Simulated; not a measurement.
# TlC4F6, PBE: a self-consistent calculation at fixed positions

Program: an electronic-structure code (development build), plane waves with its own PAW datasets. The cell is a known structure type with other elements put in, at an estimated volume. It was generated, and needn't be a real material.

## Input

Lengths are in Å, energies in eV and positions fractional. Keys for the starting density, mixing and convergence are left out.

```yaml
crystal:
  lattice:
    - [5.003205, 0.0, 0.0]
    - [-1.707581, 5.529964, 0.0]
    - [-2.135569, -2.358896, 5.616107]
  atoms:
    - { symbol: Tl, position: [0.0, 0.0, 0.0] }
    - { symbol: C, position: [0.211, 0.131, 0.8091] }
    - { symbol: C, position: [0.789, 0.869, 0.1909] }
    - { symbol: F, position: [0.3881, 0.0127, 0.7443] }
    - { symbol: F, position: [0.6119, 0.9873, 0.2557] }
    - { symbol: C, position: [0.192, 0.324, 0.7372] }
    - { symbol: C, position: [0.808, 0.676, 0.2628] }
    - { symbol: F, position: [0.3306, 0.4104, 0.617] }
    - { symbol: F, position: [0.6694, 0.5896, 0.383] }
    - { symbol: F, position: [0.028, 0.4587, 0.7829] }
    - { symbol: F, position: [0.972, 0.5413, 0.2171] }
kpoints:
  mp_grid: { grid: [4, 4, 3], shift: [0.0, 0.0, 0.5] }
magnetization:
  spin_polarized: false
scf:
  occupations: { method: fermi_dirac, width: 0.0119 }
  lower_state_search: "off"
hamiltonian:
  pseudopotentials: { kind: paw }
  xc: pbe
basis:
  ecutwfc: 420
```

## Result

- Free energy: -17287.3752 eV per cell, -1571.5796 eV per atom (its zero depends on the PAW datasets)
- Energy extrapolated to zero smearing: -17287.3743 eV per cell
- Valence electrons: 71
- k-points at the start of the run: 26
- Spin: not polarised

Electrons near each atom are the smooth valence density's integral over a sphere (radii in Å: Tl 1.40, C 1.06, F 0.96). The spheres may overlap, only waves up to 11 Å⁻¹ are summed, and the values aren't ionic charges.

| Atom | Electrons |
|---|---|
| Tl 1 | 11.60 |
| C 2 | 4.77 |
| C 3 | 4.77 |
| F 4 | 6.81 |
| F 5 | 6.81 |
| C 6 | 5.55 |
| C 7 | 5.55 |
| F 8 | 6.88 |
| F 9 | 6.88 |
| F 10 | 6.84 |
| F 11 | 6.84 |

Long-wave Fourier components of the smooth valence density, as its integral over the cell times exp(-iG·r), in electrons:

| h k l | d, Å | Re | Im |
|---|---|---|---|
| 0 0 1 | 5.616 | 5.00 | 0.00 |
| 0 1 0 | 5.098 | 1.37 | 0.00 |
| 0 1 -1 | 4.815 | -1.97 | 0.00 |
| 1 0 -1 | 4.492 | -11.2 | 0.00 |
| 1 0 0 | 4.298 | 9.46 | 0.00 |
| 1 -1 0 | 4.271 | 9.20 | 0.00 |
| 1 -1 -1 | 3.598 | 1.88 | 0.00 |
| 1 -1 1 | 3.231 | -1.68 | 0.00 |
| 0 1 1 | 3.207 | 28.0 | 0.00 |
| 1 1 -1 | 3.182 | 1.74 | 0.00 |
| 1 0 -2 | 3.038 | 9.08 | 0.00 |
| 0 1 -2 | 2.999 | 7.18 | 0.00 |
| 1 0 1 | 2.861 | 35.2 | 0.00 |
| 0 0 2 | 2.808 | -19.2 | 0.00 |

This state isn't known to be the ground state.
